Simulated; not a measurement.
# S4Nd2, r2SCAN: a self-consistent calculation at fixed positions

Program: an electronic-structure code (development build), plane waves with its own PAW datasets. The cell is strained, with displaced atoms. It was generated, and needn't be a real material.

## Input

Lengths are in Å, energies in eV and positions fractional. Keys for the starting density, mixing and convergence are left out.

```yaml
crystal:
  lattice:
    - [3.91668, 0.092283, 0.127533]
    - [0.092283, 4.126224, 0.137397]
    - [0.254654, 0.27435, 8.439684]
  atoms:
    - { symbol: S, position: [0.937186, 0.020265, 0.018662] }
    - { symbol: S, position: [0.544429, 0.444126, 0.047529] }
    - { symbol: Nd, position: [0.987744, 0.515689, 0.254894], spin: 3.0 }
    - { symbol: Nd, position: [0.517651, 0.996796, 0.749469], spin: -3.0 }
    - { symbol: S, position: [0.952719, 0.510389, 0.639834] }
    - { symbol: S, position: [0.507712, 0.073703, 0.357811] }
kpoints:
  mp_grid: { grid: [5, 5, 2], shift: [0.0, 0.0, 0.5] }
magnetization:
  spin_polarized: true
scf:
  occupations: { method: cold, width: 0.0129 }
hamiltonian:
  pseudopotentials: { kind: paw }
  xc: r2scan
basis:
  ecutwfc: 500
```

## Result

- Free energy: -18323.9770 eV per cell, -3053.9962 eV per atom (its zero depends on the PAW datasets)
- Energy extrapolated to zero smearing: -18323.9770 eV per cell
- Valence electrons: 52
- k-points at the start of the run: 25
- Spin: collinear
- Total spin moment of the cell: about -0.1 μB

Electrons near each atom are the smooth valence density's integral over a sphere (radii in Å: S 1.32, Nd 1.40). The spheres may overlap, only waves up to 11 Å⁻¹ are summed, and the values aren't ionic charges. The spin moments are the program's own, from other spheres that don't overlap.

| Atom | Electrons | Spin moment, μB |
|---|---|---|
| S 1 | 5.34 | -0.01 |
| S 2 | 5.40 | -0.02 |
| Nd 3 | 11.57 | 2.96 |
| Nd 4 | 11.38 | -3.06 |
| S 5 | 5.34 | 0.06 |
| S 6 | 5.36 | -0.02 |

Long-wave Fourier components of the smooth valence density, as its integral over the cell times exp(-iG·r), in electrons:

| h k l | d, Å | Re | Im |
|---|---|---|---|
| 0 0 1 | 8.414 | 3.15 | -2.32 |
| 0 0 2 | 4.207 | -12.6 | -2.65 |
| 0 1 0 | 4.117 | -0.26 | -2.30 |
| 1 0 0 | 3.908 | -0.21 | 5.40 |
| 0 1 1 | 3.794 | -0.47 | 11.0 |
| 1 0 1 | 3.630 | -0.66 | -8.55 |
| 0 1 -1 | 3.608 | 1.91 | -11.9 |
| 1 0 -1 | 3.465 | 0.42 | 10.9 |
| 0 1 2 | 3.041 | 1.32 | 3.92 |
| 1 0 2 | 2.954 | 1.53 | -3.68 |
| 1 1 0 | 2.897 | -12.4 | 2.14 |
| 0 1 -2 | 2.853 | -0.32 | -6.32 |
| 1 1 1 | 2.818 | 8.36 | -0.72 |
| 0 0 3 | 2.805 | 8.14 | -2.44 |

This state isn't known to be the ground state. An open f shell has many self-consistent states, and a run often ends in a higher one.
